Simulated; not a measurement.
# TbGaNi3, PBE: a self-consistent calculation at fixed positions

Program: an electronic-structure code (development build), plane waves with its own PAW datasets. The cell is a known structure type with other elements put in, then strained and with its atoms displaced. It was generated, and needn't be a real material.

## Input

Lengths are in Å, energies in eV and positions fractional. Keys for the starting density, mixing and convergence are left out.

```yaml
crystal:
  lattice:
    - [4.150427, 0.033687, -0.029562]
    - [0.033687, 3.867742, 0.050191]
    - [-0.029562, 0.050191, 4.094065]
  atoms:
    - { symbol: Tb, position: [0.991514, 0.99906, 0.991813] }
    - { symbol: Ga, position: [0.506677, 0.509989, 0.50475] }
    - { symbol: Ni, position: [0.004968, 0.502443, 0.499155] }
    - { symbol: Ni, position: [0.510868, 0.987282, 0.50957] }
    - { symbol: Ni, position: [0.483452, 0.513321, 0.003387] }
kpoints:
  mp_grid: { grid: [4, 5, 5], shift: [0.5, 0.0, 0.5] }
magnetization:
  spin_polarized: true
scf:
  occupations: { method: fermi_dirac }
hamiltonian:
  pseudopotentials: { kind: paw }
  xc: pbe
basis:
  ecutwfc: 420
```

## Result

- Free energy: -31242.8664 eV per cell, -6248.5733 eV per atom (its zero depends on the PAW datasets)
- Energy extrapolated to zero smearing: -31242.7272 eV per cell
- Valence electrons: 86
- k-points at the start of the run: 50
- Spin: collinear
- Total spin moment of the cell: about 6.1 μB

Electrons near each atom are the smooth valence density's integral over a sphere (radii in Å: Tb 1.40, Ga 1.40, Ni 1.38). The spheres may overlap, only waves up to 11 Å⁻¹ are summed, and the values aren't ionic charges. The spin moments are the program's own, from other spheres that don't overlap.

| Atom | Electrons | Spin moment, μB |
|---|---|---|
| Tb 1 | 16.86 | 5.91 |
| Ga 2 | 14.78 | 0.00 |
| Ni 3 | 18.19 | 0.04 |
| Ni 4 | 18.59 | 0.04 |
| Ni 5 | 18.26 | 0.05 |

Long-wave Fourier components of the smooth valence density, as its integral over the cell times exp(-iG·r), in electrons:

| h k l | d, Å | Re | Im |
|---|---|---|---|
| 1 0 0 | 4.150 | -11.7 | 0.17 |
| 0 0 1 | 4.093 | -11.8 | 1.56 |
| 0 1 0 | 3.866 | -11.7 | 3.45 |
| 1 0 -1 | 2.936 | 6.92 | -1.40 |
| 1 0 1 | 2.893 | 6.56 | -1.96 |
| 1 1 0 | 2.853 | 6.52 | 0.46 |
| 0 1 1 | 2.847 | 6.58 | 0.81 |
| 1 -1 0 | 2.805 | 6.35 | 5.34 |
| 0 1 -1 | 2.776 | 6.51 | -2.08 |
| 1 1 1 | 2.350 | 36.9 | 1.00 |
| 1 -1 -1 | 2.345 | 36.5 | 0.72 |
| 1 1 -1 | 2.331 | 36.6 | 1.39 |
| 1 -1 1 | 2.284 | 35.6 | 0.34 |
| 2 0 0 | 2.075 | 47.0 | 0.34 |

This state isn't known to be the ground state. An open f shell has many self-consistent states, and a run often ends in a higher one.
